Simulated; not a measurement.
# NaZn4As3, a composed functional: a self-consistent calculation at fixed positions

Program: an electronic-structure code (development build), plane waves with its own PAW datasets. The cell is strained, with displaced atoms. It was generated, and needn't be a real material.

## Input

Lengths are in Å, energies in eV and positions fractional. Keys for the starting density, mixing and convergence are left out.

```yaml
crystal:
  lattice:
    - [2.12967, 3.711162, 0.020884]
    - [-2.110902, 3.700327, 0.032309]
    - [-0.036268, -2.389816, 11.052487]
  atoms:
    - { symbol: Na, position: [0.507903, 0.494016, 0.497905] }
    - { symbol: Zn, position: [0.109753, 0.099585, 0.279355] }
    - { symbol: Zn, position: [0.913234, 0.910608, 0.727632] }
    - { symbol: Zn, position: [0.297795, 0.30572, 0.905965] }
    - { symbol: Zn, position: [0.710794, 0.695203, 0.092414] }
    - { symbol: As, position: [0.214907, 0.214323, 0.679269] }
    - { symbol: As, position: [0.784591, 0.769753, 0.321563] }
    - { symbol: As, position: [0.006186, 0.007226, 0.000623] }
kpoints:
  mp_grid: { grid: [5, 5, 2], shift: [0.0, 0.0, 0.0] }
magnetization:
  spin_polarized: false
scf:
  occupations: { method: fermi_dirac }
  lower_state_search: "off"
hamiltonian:
  pseudopotentials: { kind: paw }
  xc: { exchange: { pbe: 0.52, rpbe: 0.48 }, correlation: lyp }
basis:
  ecutwfc: 420
```

## Result

- Free energy: -29355.2120 eV per cell, -3669.4015 eV per atom (its zero depends on the PAW datasets)
- Energy extrapolated to zero smearing: -29355.1961 eV per cell
- Valence electrons: 102
- k-points at the start of the run: 26
- Spin: not polarised

Electrons near each atom are the smooth valence density's integral over a sphere (radii in Å: Na 1.40, Zn 1.40, As 1.40). The spheres may overlap, only waves up to 11 Å⁻¹ are summed, and the values aren't ionic charges.

| Atom | Electrons |
|---|---|
| Na 1 | 8.20 |
| Zn 2 | 11.24 |
| Zn 3 | 11.23 |
| Zn 4 | 11.17 |
| Zn 5 | 11.16 |
| As 6 | 14.19 |
| As 7 | 14.20 |
| As 8 | 14.14 |

Long-wave Fourier components of the smooth valence density, as its integral over the cell times exp(-iG·r), in electrons:

| h k l | d, Å | Re | Im |
|---|---|---|---|
| 0 0 1 | 11.069 | 8.83 | 0.04 |
| 0 0 2 | 5.535 | -7.28 | 1.15 |
| 0 0 3 | 3.690 | 31.7 | -1.22 |
| 1 1 -1 | 3.677 | 14.9 | -1.75 |
| 1 0 0 | 3.667 | 19.3 | -1.02 |
| 0 1 0 | 3.655 | 17.2 | -1.05 |
| 1 1 0 | 3.628 | -11.1 | -2.35 |
| 1 0 -1 | 3.599 | -9.49 | -0.90 |
| 0 1 -1 | 3.577 | -10.4 | -1.40 |
| 1 0 1 | 3.374 | 27.9 | 0.33 |
| 0 1 1 | 3.373 | 27.4 | 1.33 |
| 1 1 -2 | 3.366 | 29.4 | 0.51 |
| 1 1 1 | 3.256 | -15.0 | 2.43 |
| 1 0 -2 | 3.221 | -17.1 | 1.39 |

This state isn't known to be the ground state.
